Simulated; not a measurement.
# Ba2Ti2O6, PBE +U: a self-consistent calculation at fixed positions

Program: an electronic-structure code (development build), plane waves with its own PAW datasets. The cell matches entry 2100862 of the Crystallography Open Database, at 0.977 times its volume per atom.

## Input

Lengths are in Å, energies in eV and positions fractional. Keys for the starting density, mixing and convergence are left out.

```yaml
crystal:
  lattice:
    - [3.97462629, 0.0, 3.97462629]
    - [0.0, 3.97462629, 0.0]
    - [3.97462629, 0.0, -3.97462629]
  atoms:
    - { symbol: Ba, position: [0.0, 0.5, 0.5] }
    - { symbol: Ba, position: [0.5, 0.5, 0.0] }
    - { symbol: Ti, position: [0.0, 0.0, 0.0] }
    - { symbol: Ti, position: [0.5, 0.0, 0.5] }
    - { symbol: O, position: [0.25, 0.0, 0.25] }
    - { symbol: O, position: [0.75, 0.0, 0.75] }
    - { symbol: O, position: [0.0, 0.5, 0.0] }
    - { symbol: O, position: [0.5, 0.5, 0.5] }
    - { symbol: O, position: [0.25, 0.0, 0.75] }
    - { symbol: O, position: [0.75, 0.0, 0.25] }
kpoints:
  mp_grid: { grid: [3, 5, 3], shift: [0.5, 0.5, 0.5] }
magnetization:
  spin_polarized: false
scf:
  occupations: { method: fermi_dirac }
hamiltonian:
  pseudopotentials: { kind: paw }
  xc: pbe
  hubbard:
    projectors: all-electron-ortho-atomic
    sites: [{ species: Ti, l: d, u_eff: 6.87 }]
basis:
  ecutwfc: 420
```

## Result

- Free energy: -20307.3954 eV per cell, -2030.7395 eV per atom (its zero depends on the PAW datasets)
- Energy extrapolated to zero smearing: -20307.3954 eV per cell
- Valence electrons: 80
- k-points at the start of the run: 9
- Spin: not polarised

Electrons near each atom are the smooth valence density's integral over a sphere (radii in Å: Ba 1.40, Ti 1.40, O 0.95). The spheres may overlap, only waves up to 11 Å⁻¹ are summed, and the values aren't ionic charges.

| Atom | Electrons |
|---|---|
| Ba 1 | 7.47 |
| Ba 2 | 7.47 |
| Ti 3 | 11.63 |
| Ti 4 | 11.63 |
| O 5 | 5.76 |
| O 6 | 5.76 |
| O 7 | 5.76 |
| O 8 | 5.76 |
| O 9 | 5.76 |
| O 10 | 5.76 |

Eigenvalues of the Hubbard occupation matrices (for one spin):

- Ti 3 3d: 0.15 0.15 0.15 0.29 0.29
- Ti 4 3d: 0.15 0.15 0.15 0.29 0.29

Long-wave Fourier components of the smooth valence density, as its integral over the cell times exp(-iG·r), in electrons:

| h k l | d, Å | Re | Im |
|---|---|---|---|
| 0 1 0 | 3.975 | 16.8 | 0.00 |
| 1 0 1 | 3.975 | 16.8 | 0.00 |
| 1 0 -1 | 3.975 | 16.8 | 0.00 |
| 0 0 2 | 2.811 | 10.7 | 0.00 |
| 1 1 1 | 2.811 | 10.7 | 0.00 |
| 1 1 -1 | 2.811 | 10.7 | 0.00 |
| 1 -1 1 | 2.811 | 10.7 | 0.00 |
| 1 -1 -1 | 2.811 | 10.7 | 0.00 |
| 2 0 0 | 2.811 | 10.7 | 0.00 |
| 0 1 2 | 2.295 | -14.2 | 0.00 |
| 0 1 -2 | 2.295 | -14.2 | 0.00 |
| 2 1 0 | 2.295 | -14.2 | 0.00 |
| 2 -1 0 | 2.295 | -14.2 | 0.00 |
| 0 2 0 | 1.987 | 29.4 | 0.00 |

This state isn't known to be the ground state.
